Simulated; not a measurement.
# PbLuPd2, PBE: a self-consistent calculation at fixed positions

Program: an electronic-structure code (development build), plane waves with its own PAW datasets. The cell is a known structure type with other elements put in, then strained and with its atoms displaced. It was generated, and needn't be a real material.

## Input

Lengths are in Å, energies in eV and positions fractional. Keys for the starting density, mixing and convergence are left out.

```yaml
crystal:
  lattice:
    - [-0.007225, 3.301506, 3.285323]
    - [3.329933, -0.018536, 3.296633]
    - [3.30492, 3.287803, 0.006477]
  atoms:
    - { symbol: Pb, position: [0.554652, 0.481223, 0.467405] }
    - { symbol: Lu, position: [0.024518, 0.001827, 0.967555] }
    - { symbol: Pd, position: [0.28891, 0.254397, 0.217413] }
    - { symbol: Pd, position: [0.784633, 0.7279, 0.760459] }
kpoints:
  mp_grid: { grid: [5, 5, 5], shift: [0.0, 0.5, 0.0] }
magnetization:
  spin_polarized: false
scf:
  occupations: { method: fermi_dirac }
  lower_state_search: "off"
hamiltonian:
  pseudopotentials: { kind: paw }
  xc: pbe
basis:
  ecutwfc: 420
```

## Result

- Free energy: -40586.8181 eV per cell, -10146.7045 eV per atom (its zero depends on the PAW datasets)
- Energy extrapolated to zero smearing: -40586.7923 eV per cell
- Valence electrons: 75
- k-points at the start of the run: 63
- Spin: not polarised

Electrons near each atom are the smooth valence density's integral over a sphere (radii in Å: Pb 1.40, Lu 1.40, Pd 1.40). The spheres may overlap, only waves up to 11 Å⁻¹ are summed, and the values aren't ionic charges.

| Atom | Electrons |
|---|---|
| Pb 1 | 12.26 |
| Lu 2 | 23.06 |
| Pd 3 | 17.43 |
| Pd 4 | 17.45 |

Long-wave Fourier components of the smooth valence density, as its integral over the cell times exp(-iG·r), in electrons:

| h k l | d, Å | Re | Im |
|---|---|---|---|
| 0 1 0 | 3.836 | 7.91 | -1.45 |
| 1 0 0 | 3.819 | 10.1 | 0.23 |
| 1 1 1 | 3.808 | 9.06 | 1.06 |
| 0 0 1 | 3.798 | 13.6 | 2.31 |
| 0 1 1 | 3.321 | 0.74 | 2.97 |
| 1 0 1 | 3.304 | 1.69 | 3.79 |
| 1 1 0 | 3.288 | 1.32 | -0.47 |
| 1 -1 0 | 2.354 | 36.9 | -9.71 |
| 1 2 1 | 2.343 | 38.1 | -0.01 |
| 0 1 -1 | 2.332 | 37.3 | -3.79 |
| 1 1 2 | 2.331 | 37.2 | 3.78 |
| 1 0 -1 | 2.330 | 35.3 | -13.2 |
| 2 1 1 | 2.329 | 36.5 | -9.60 |
| 0 2 1 | 2.008 | 8.93 | 0.52 |

This state isn't known to be the ground state.
